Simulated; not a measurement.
# O, a composed functional: a self-consistent calculation at fixed positions

Program: an electronic-structure code (development build), plane waves with its own PAW datasets. The system is an isolated atom, molecule or cluster in a periodic box.

## Input

Lengths are in Å, energies in eV and positions fractional. Keys for the starting density, mixing and convergence are left out.

```yaml
crystal:
  lattice:
    - [9.751901, 0.0, 0.0]
    - [0.0, 9.972738, 0.0]
    - [0.0, 0.0, 11.143676]
  atoms:
    - { symbol: O, position: [0.97917, 0.101453, 0.069149] }
kpoints:
  mp_grid: { grid: [1, 1, 1], shift: [0.0, 0.0, 0.0] }
magnetization:
  spin_polarized: false
scf:
  occupations: { method: fermi_dirac, width: 0.0224 }
  lower_state_search: "off"
hamiltonian:
  pseudopotentials: { kind: paw }
  xc: { exchange: { rpw86: 0.71, pbe: 0.29 }, correlation: pbe }
basis:
  ecutwfc: 420
```

## Result

- Free energy: -564.2190 eV per cell, -564.2190 eV per atom (its zero depends on the PAW datasets)
- Energy extrapolated to zero smearing: -564.1763 eV per cell
- Valence electrons: 6
- k-points at the start of the run: 1
- Spin: not polarised

Electrons near each atom are the smooth valence density's integral over a sphere (radii in Å: O 0.95). The spheres may overlap, only waves up to 11 Å⁻¹ are summed, and the values aren't ionic charges.

| Atom | Electrons |
|---|---|
| O 1 | 5.00 |

Long-wave Fourier components of the smooth valence density, as its integral over the cell times exp(-iG·r), in electrons:

| h k l | d, Å | Re | Im |
|---|---|---|---|
| 0 0 1 | 11.144 | 5.29 | -2.45 |
| 0 1 0 | 9.973 | 4.65 | -3.44 |
| 1 0 0 | 9.752 | 5.73 | 0.75 |
| 0 1 1 | 7.431 | 2.69 | -4.94 |
| 0 1 -1 | 7.431 | 5.51 | -1.13 |
| 1 0 1 | 7.339 | 5.36 | -1.68 |
| 1 0 -1 | 7.339 | 4.74 | 3.01 |
| 1 1 0 | 6.972 | 4.88 | -2.71 |
| 1 -1 0 | 6.972 | 4.01 | 3.88 |
| 1 1 1 | 5.911 | 3.20 | -4.39 |
| 1 1 -1 | 5.911 | 5.41 | -0.39 |
| 1 -1 1 | 5.911 | 5.13 | 1.78 |
| 1 -1 -1 | 5.911 | 1.95 | 5.06 |
| 0 0 2 | 5.572 | 3.46 | -4.10 |

This state isn't known to be the ground state.
